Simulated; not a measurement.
# OPt, HSE06: a self-consistent calculation at fixed positions

Program: an electronic-structure code (development build), plane waves with its own PAW datasets. The cell is a known structure type with other elements put in, at an estimated volume. It was generated, and needn't be a real material.

## Input

Lengths are in Å, energies in eV and positions fractional. Keys for the starting density, mixing and convergence are left out.

```yaml
crystal:
  lattice:
    - [0.0, 2.087911, 2.087911]
    - [2.087911, 0.0, 2.087911]
    - [2.087911, 2.087911, 0.0]
  atoms:
    - { symbol: O, position: [0.0, 0.0, 0.0] }
    - { symbol: Pt, position: [0.5, 0.5, 0.5] }
kpoints:
  mp_grid: { grid: [5, 5, 5], shift: [0, 0, 0] }
magnetization:
  spin_polarized: false
scf:
  occupations: { method: fermi_dirac, width: 0.0583 }
hamiltonian:
  pseudopotentials: { kind: paw }
  xc: hse06
basis:
  ecutwfc: 420
```

## Result

The hybrid ran on the mesh above. Its free energy and density were then corrected to a 7×7×7 mesh, by adding the change that a PBE run showed between the two meshes.

- Free energy: -13086.8539 eV per cell, -6543.4270 eV per atom (its zero depends on the PAW datasets)
- Valence electrons: 24
- k-points at the start of the run: 10
- Spin: not polarised

Electrons near each atom are the smooth valence density's integral over a sphere (radii in Å: O 0.95, Pt 1.40). The spheres may overlap, only waves up to 11 Å⁻¹ are summed, and the values aren't ionic charges.

| Atom | Electrons |
|---|---|
| O 1 | 5.88 |
| Pt 2 | 17.63 |

Long-wave Fourier components of the smooth valence density, as the integral over the cell of the density times exp(-iG·r), in electrons:

| h k l | d, Å | Re | Im |
|---|---|---|---|
| 0 0 1 | 2.411 | -4.91 | 0.00 |
| 0 1 0 | 2.411 | -4.91 | 0.00 |
| 1 0 0 | 2.411 | -4.91 | 0.00 |
| 1 1 1 | 2.411 | -4.91 | 0.00 |
| 0 1 1 | 2.088 | 10.1 | 0.00 |
| 1 0 1 | 2.088 | 10.1 | 0.00 |
| 1 1 0 | 2.088 | 10.1 | 0.00 |
| 0 1 -1 | 1.476 | 4.97 | 0.00 |
| 1 0 -1 | 1.476 | 4.97 | 0.00 |
| 1 1 2 | 1.476 | 4.97 | 0.00 |
| 1 2 1 | 1.476 | 4.97 | 0.00 |
| 1 -1 0 | 1.476 | 4.97 | 0.00 |
| 2 1 1 | 1.476 | 4.97 | 0.00 |
| 0 1 2 | 1.259 | -0.62 | 0.00 |

This state isn't known to be the ground state.
